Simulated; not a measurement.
# Pr4Pd4Sn4, PBE: a self-consistent calculation at fixed positions

Program: an electronic-structure code (development build), plane waves with its own PAW datasets. The cell is strained, with displaced atoms. It was generated, and needn't be a real material.

## Input

Lengths are in Å, energies in eV and positions fractional. Keys for the starting density, mixing and convergence are left out.

```yaml
crystal:
  lattice:
    - [7.571877, -0.021081, -0.008827]
    - [-0.013199, 4.754316, 0.000379]
    - [-0.009423, 0.000646, 8.107013]
  atoms:
    - { symbol: Pr, position: [0.999881, 0.270359, 0.687271] }
    - { symbol: Pr, position: [0.512765, 0.763415, 0.190102] }
    - { symbol: Pr, position: [0.510078, 0.248655, 0.797868] }
    - { symbol: Pr, position: [0.049105, 0.744615, 0.311787] }
    - { symbol: Pd, position: [0.227058, 0.290393, 0.107267] }
    - { symbol: Pd, position: [0.289523, 0.789065, 0.604306] }
    - { symbol: Pd, position: [0.680076, 0.263751, 0.407361] }
    - { symbol: Pd, position: [0.797103, 0.758433, 0.908292] }
    - { symbol: Sn, position: [0.290425, 0.243993, 0.395945] }
    - { symbol: Sn, position: [0.190074, 0.738836, 0.932529] }
    - { symbol: Sn, position: [0.778768, 0.278218, 0.092612] }
    - { symbol: Sn, position: [0.705868, 0.781072, 0.599118] }
kpoints:
  mp_grid: { grid: [3, 4, 3], shift: [0.0, 0.0, 0.5] }
magnetization:
  spin_polarized: false
scf:
  occupations: { method: fermi_dirac }
  lower_state_search: "off"
hamiltonian:
  pseudopotentials: { kind: paw }
  xc: pbe
basis:
  ecutwfc: 420
```

## Result

- Free energy: -79733.1238 eV per cell, -6644.4270 eV per atom (its zero depends on the PAW datasets)
- Energy extrapolated to zero smearing: -79732.2345 eV per cell
- Valence electrons: 180
- k-points at the start of the run: 19
- Spin: not polarised

Electrons near each atom are the smooth valence density's integral over a sphere (radii in Å: Pr 1.40, Pd 1.40, Sn 1.40). The spheres may overlap, only waves up to 11 Å⁻¹ are summed, and the values aren't ionic charges.

| Atom | Electrons |
|---|---|
| Pr 1 | 10.37 |
| Pr 2 | 10.41 |
| Pr 3 | 10.38 |
| Pr 4 | 10.43 |
| Pd 5 | 17.45 |
| Pd 6 | 17.25 |
| Pd 7 | 17.26 |
| Pd 8 | 17.30 |
| Sn 9 | 12.54 |
| Sn 10 | 12.38 |
| Sn 11 | 12.36 |
| Sn 12 | 12.38 |

Long-wave Fourier components of the smooth valence density, as its integral over the cell times exp(-iG·r), in electrons:

| h k l | d, Å | Re | Im |
|---|---|---|---|
| 0 0 1 | 8.107 | 0.53 | -2.18 |
| 1 0 0 | 7.572 | -4.15 | -2.79 |
| 1 0 -1 | 5.540 | 17.2 | -1.29 |
| 1 0 1 | 5.527 | 4.98 | 4.92 |
| 0 1 0 | 4.754 | -1.40 | 0.07 |
| 0 1 1 | 4.101 | -31.9 | 9.30 |
| 0 1 -1 | 4.101 | 17.5 | -2.31 |
| 0 0 2 | 4.053 | 11.3 | -4.09 |
| 1 -1 0 | 4.037 | -4.96 | -5.88 |
| 1 1 0 | 4.016 | -2.64 | 6.58 |
| 2 0 0 | 3.786 | -50.1 | -10.4 |
| 1 -1 -1 | 3.615 | 12.4 | 3.89 |
| 1 -1 1 | 3.611 | 10.4 | 2.70 |
| 1 1 -1 | 3.600 | -13.5 | 6.40 |

This state isn't known to be the ground state.
